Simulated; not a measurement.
# Ge2NdOs2, r2SCAN +U with spin-orbit coupling: a self-consistent calculation at fixed positions

Program: an electronic-structure code (development build), plane waves with its own PAW datasets. The cell is a known structure type with other elements put in, at an estimated volume. It was generated, and needn't be a real material.

## Input

Lengths are in Å, energies in eV and positions fractional. Keys for the starting density, mixing and convergence are left out.

```yaml
crystal:
  lattice:
    - [0.0, 4.265777, 0.0]
    - [4.265777, 0.0, 0.0]
    - [2.132888, 2.132888, -4.993196]
  atoms:
    - { symbol: Ge, position: [0.375, 0.375, 0.25] }
    - { symbol: Ge, position: [0.625, 0.625, 0.75] }
    - { symbol: Nd, position: [0.0, 0.0, 0.0] }
    - { symbol: Os, position: [0.75, 0.25, 0.5] }
    - { symbol: Os, position: [0.25, 0.75, 0.5] }
kpoints:
  mp_grid: { grid: [5, 5, 4], shift: [0.5, 0.5, 0.0] }
magnetization:
  noncollinear: true
  spin_orbit: true
scf:
  occupations: { method: gaussian, width: 0.1292 }
hamiltonian:
  pseudopotentials: { kind: paw_fr }
  xc: r2scan
  hubbard:
    projectors: all-electron-ortho-atomic
    sites: [{ species: Nd, l: f, u_eff: 2.59 }]
basis:
  ecutwfc: 500
```

## Result

- Free energy: -38673.8698 eV per cell, -7734.7740 eV per atom (its zero depends on the PAW datasets)
- Energy extrapolated to zero smearing: -38673.8508 eV per cell
- Valence electrons: 74
- k-points at the start of the run: 51 (the crystal's symmetry wasn't imposed)
- Spin: spinor wavefunctions, with every site's spin moment under 0.01 μB

Electrons near each atom are the smooth valence density's integral over a sphere (radii in Å: Ge 1.40, Nd 1.40, Os 1.40). The spheres may overlap, only waves up to 11 Å⁻¹ are summed, and the values aren't ionic charges.

| Atom | Electrons |
|---|---|
| Ge 1 | 13.58 |
| Ge 2 | 13.58 |
| Nd 3 | 11.49 |
| Os 4 | 15.03 |
| Os 5 | 15.03 |

Eigenvalues of the Hubbard occupation matrices (spin and orbital together):

- Nd 3 4f: 0.01 0.01 0.01 0.01 0.01 0.01 0.01 0.01 0.02 0.02 0.68 0.68 0.95 0.95

Long-wave Fourier components of the smooth valence density, as its integral over the cell times exp(-iG·r), in electrons:

| h k l | d, Å | Re | Im |
|---|---|---|---|
| 0 0 1 | 4.993 | -15.7 | 0.00 |
| 0 1 0 | 3.923 | -6.96 | 0.00 |
| 1 0 0 | 3.923 | -6.95 | 0.00 |
| 0 1 1 | 3.923 | -6.96 | 0.00 |
| 1 0 1 | 3.923 | -6.95 | 0.00 |
| 1 -1 0 | 3.016 | 7.65 | 0.00 |
| 1 1 1 | 3.016 | 7.65 | 0.00 |
| 0 1 -1 | 2.624 | 18.0 | 0.00 |
| 1 0 -1 | 2.624 | 18.0 | 0.00 |
| 0 1 2 | 2.624 | 18.0 | 0.00 |
| 1 0 2 | 2.624 | 18.0 | 0.00 |
| 1 1 0 | 2.582 | 20.5 | 0.00 |
| 1 -1 1 | 2.582 | 20.5 | 0.00 |
| 1 -1 -1 | 2.582 | 20.5 | 0.00 |

A later search on this cell and these settings reached a state 712 meV per atom lower, so the state above isn't the ground state. An open f shell has many self-consistent states, and a run often ends in a higher one.
